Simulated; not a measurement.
# Tl4S4, r2SCAN: a self-consistent calculation at fixed positions

Program: an electronic-structure code (development build), plane waves with its own PAW datasets. The cell is a known structure type with other elements put in, then strained and with its atoms displaced. It was generated, and needn't be a real material.

## Input

Lengths are in Å, energies in eV and positions fractional. Keys for the starting density, mixing and convergence are left out.

```yaml
crystal:
  lattice:
    - [-4.02192, 4.071079, 3.411413]
    - [4.068374, -4.113067, 3.513163]
    - [3.949096, 4.040242, -3.459719]
  atoms:
    - { symbol: Tl, position: [0.242351, 0.209192, 0.015818] }
    - { symbol: Tl, position: [0.779579, 0.794977, 0.967539] }
    - { symbol: Tl, position: [0.726621, 0.316866, 0.481667] }
    - { symbol: Tl, position: [0.271655, 0.703005, 0.501612] }
    - { symbol: S, position: [0.704092, 0.187083, 0.882567] }
    - { symbol: S, position: [0.130375, 0.240145, 0.429318] }
    - { symbol: S, position: [0.377049, 0.892526, 0.191429] }
    - { symbol: S, position: [0.798662, 0.632356, 0.465418] }
kpoints:
  mp_grid: { grid: [4, 4, 3], shift: [0.5, 0.5, 0.5] }
magnetization:
  spin_polarized: false
scf:
  occupations: { method: fermi_dirac }
  lower_state_search: "off"
hamiltonian:
  pseudopotentials: { kind: paw }
  xc: r2scan
basis:
  ecutwfc: 500
```

## Result

- Free energy: -49456.3977 eV per cell, -6182.0497 eV per atom (its zero depends on the PAW datasets)
- Energy extrapolated to zero smearing: -49456.3884 eV per cell
- Valence electrons: 76
- k-points at the start of the run: 24
- Spin: not polarised

Electrons near each atom are the smooth valence density's integral over a sphere (radii in Å: Tl 1.40, S 1.32). The spheres may overlap, only waves up to 11 Å⁻¹ are summed, and the values aren't ionic charges.

| Atom | Electrons |
|---|---|
| Tl 1 | 11.19 |
| Tl 2 | 11.19 |
| Tl 3 | 11.70 |
| Tl 4 | 11.13 |
| S 5 | 5.07 |
| S 6 | 5.14 |
| S 7 | 5.26 |
| S 8 | 5.70 |

Long-wave Fourier components of the smooth valence density, as its integral over the cell times exp(-iG·r), in electrons:

| h k l | d, Å | Re | Im |
|---|---|---|---|
| 1 -1 0 | 5.753 | -1.05 | -3.45 |
| 0 0 1 | 5.651 | -3.83 | -4.30 |
| 0 1 -1 | 5.297 | 17.7 | -1.18 |
| 0 1 0 | 5.274 | 0.98 | -2.33 |
| 1 0 0 | 5.235 | -0.60 | 2.07 |
| 1 0 -1 | 5.206 | 7.10 | -0.34 |
| 1 -1 1 | 4.055 | 22.8 | 2.30 |
| 1 -1 -1 | 4.008 | 25.0 | 0.13 |
| 1 1 -1 | 3.462 | -15.9 | 3.62 |
| 1 -2 1 | 3.248 | 3.53 | -3.52 |
| 1 -2 0 | 3.230 | 8.46 | 3.42 |
| 2 -1 0 | 3.203 | 16.4 | 0.38 |
| 0 1 -2 | 3.195 | -7.34 | -0.07 |
| 2 -1 -1 | 3.185 | -14.5 | 1.16 |

This state isn't known to be the ground state.
